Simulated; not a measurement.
# ZnPtC6N6, PBEsol: a self-consistent calculation at fixed positions

Program: an electronic-structure code (development build), plane waves with its own PAW datasets. The cell is strained, with displaced atoms. It was generated, and needn't be a real material.

## Input

Lengths are in Å, energies in eV and positions fractional. Keys for the starting density, mixing and convergence are left out.

```yaml
crystal:
  lattice:
    - [-0.07587029, 5.19635508, 5.09547644]
    - [5.26119037, -0.03007199, 5.04967814]
    - [5.25769279, 5.1470592, -0.02657441]
  atoms:
    - { symbol: Zn, position: [0.48705696, 0.51131244, 0.5127037] }
    - { symbol: Pt, position: [0.99425292, 0.99234293, 0.00897254] }
    - { symbol: C, position: [0.18834059, 0.20319063, 0.80773303] }
    - { symbol: C, position: [0.81827556, 0.77573792, 0.2022273] }
    - { symbol: C, position: [0.80411306, 0.20462514, 0.20502705] }
    - { symbol: C, position: [0.19583844, 0.81326799, 0.79775118] }
    - { symbol: C, position: [0.1970767, 0.80841261, 0.19463068] }
    - { symbol: C, position: [0.82510748, 0.1768544, 0.79889672] }
    - { symbol: "N", position: [0.29482285, 0.29716955, 0.70378085] }
    - { symbol: "N", position: [0.71059841, 0.70335889, 0.29427952] }
    - { symbol: "N", position: [0.69911364, 0.30632472, 0.29632676] }
    - { symbol: "N", position: [0.30495534, 0.69493901, 0.70194908] }
    - { symbol: "N", position: [0.30388348, 0.71491801, 0.29328423] }
    - { symbol: "N", position: [0.72008993, 0.28714533, 0.71195366] }
kpoints:
  mp_grid: { grid: [3, 3, 3], shift: [0.5, 0.0, 0.0] }
magnetization:
  spin_polarized: false
scf:
  occupations: { method: fermi_dirac }
  lower_state_search: "off"
hamiltonian:
  pseudopotentials: { kind: paw }
  xc: pbesol
basis:
  ecutwfc: 420
```

## Result

- Free energy: -19399.6995 eV per cell, -1385.6928 eV per atom (its zero depends on the PAW datasets)
- Energy extrapolated to zero smearing: -19399.6995 eV per cell
- Valence electrons: 84
- k-points at the start of the run: 14
- Spin: not polarised

Electrons near each atom are the smooth valence density's integral over a sphere (radii in Å: Zn 1.40, Pt 1.40, C 1.06, N 1.02). The spheres may overlap, only waves up to 11 Å⁻¹ are summed, and the values aren't ionic charges.

| Atom | Electrons |
|---|---|
| Zn 1 | 11.61 |
| Pt 2 | 17.67 |
| C 3 | 5.23 |
| C 4 | 5.73 |
| C 5 | 5.14 |
| C 6 | 4.69 |
| C 7 | 5.06 |
| C 8 | 5.39 |
| N 9 | 5.71 |
| N 10 | 5.99 |
| N 11 | 5.67 |
| N 12 | 5.40 |
| N 13 | 5.57 |
| N 14 | 5.73 |

Long-wave Fourier components of the smooth valence density, as its integral over the cell times exp(-iG·r), in electrons:

| h k l | d, Å | Re | Im |
|---|---|---|---|
| 1 0 0 | 6.055 | 4.77 | -0.18 |
| 0 1 0 | 5.984 | 3.55 | 1.59 |
| 0 0 1 | 5.981 | 3.68 | -0.14 |
| 1 1 1 | 5.940 | 3.06 | 1.38 |
| 0 1 1 | 5.296 | 43.7 | -0.86 |
| 1 0 1 | 5.186 | 43.3 | 0.10 |
| 1 1 0 | 5.085 | 42.7 | -0.12 |
| 1 -1 0 | 3.734 | 14.2 | 1.38 |
| 1 0 -1 | 3.694 | 13.5 | 1.88 |
| 1 1 2 | 3.678 | 13.2 | -0.81 |
| 1 2 1 | 3.643 | 13.1 | -0.59 |
| 2 1 1 | 3.638 | 13.4 | 2.03 |
| 0 1 -1 | 3.625 | 12.7 | 0.50 |
| 1 -1 -1 | 3.203 | 6.02 | -2.07 |

This state isn't known to be the ground state.
